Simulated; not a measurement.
# Ca, PBE: a self-consistent calculation at fixed positions

Program: an electronic-structure code (development build), plane waves with its own PAW datasets. The cell is a known structure type with other elements put in, then strained and with its atoms displaced. It was generated, and needn't be a real material.

## Input

Lengths are in Å, energies in eV and positions fractional. Keys for the starting density, mixing and convergence are left out.

```yaml
crystal:
  lattice:
    - [-0.052613, 2.473901, 2.447661]
    - [2.396734, -0.047502, 2.442549]
    - [2.316372, 2.388427, 0.032861]
  atoms:
    - { symbol: Ca, position: [0.935438, 0.991238, 0.018438] }
kpoints:
  mp_grid: { grid: [6, 6, 7], shift: [0.0, 0.5, 0.0] }
magnetization:
  spin_polarized: false
scf:
  occupations: { method: fermi_dirac }
  lower_state_search: "off"
hamiltonian:
  pseudopotentials: { kind: paw }
  xc: pbe
basis:
  ecutwfc: 420
```

## Result

- Free energy: -1816.4538 eV per cell, -1816.4538 eV per atom (its zero depends on the PAW datasets)
- Energy extrapolated to zero smearing: -1816.4399 eV per cell
- Valence electrons: 10
- k-points at the start of the run: 126
- Spin: not polarised

Electrons near each atom are the smooth valence density's integral over a sphere (radii in Å: Ca 1.40). The spheres may overlap, only waves up to 11 Å⁻¹ are summed, and the values aren't ionic charges.

| Atom | Electrons |
|---|---|
| Ca 1 | 8.56 |

Long-wave Fourier components of the smooth valence density, as its integral over the cell times exp(-iG·r), in electrons:

| h k l | d, Å | Re | Im |
|---|---|---|---|
| 1 0 0 | 2.850 | 4.85 | 2.08 |
| 0 1 0 | 2.843 | 5.27 | 0.29 |
| 1 1 1 | 2.769 | 4.86 | 1.75 |
| 0 0 1 | 2.719 | 5.06 | -0.59 |
| 1 0 1 | 2.452 | 4.51 | 1.35 |
| 1 1 0 | 2.428 | 4.18 | 2.07 |
| 0 1 1 | 2.380 | 4.56 | -0.28 |
| 1 -1 0 | 1.757 | 2.72 | 1.00 |
| 2 1 1 | 1.739 | 2.08 | 1.94 |
| 0 1 -1 | 1.712 | 2.71 | 0.47 |
| 1 2 1 | 1.710 | 2.52 | 1.07 |
| 1 0 -1 | 1.690 | 2.31 | 1.33 |
| 1 1 2 | 1.663 | 2.51 | 0.58 |
| 2 0 1 | 1.501 | 1.55 | 1.29 |

This state isn't known to be the ground state.
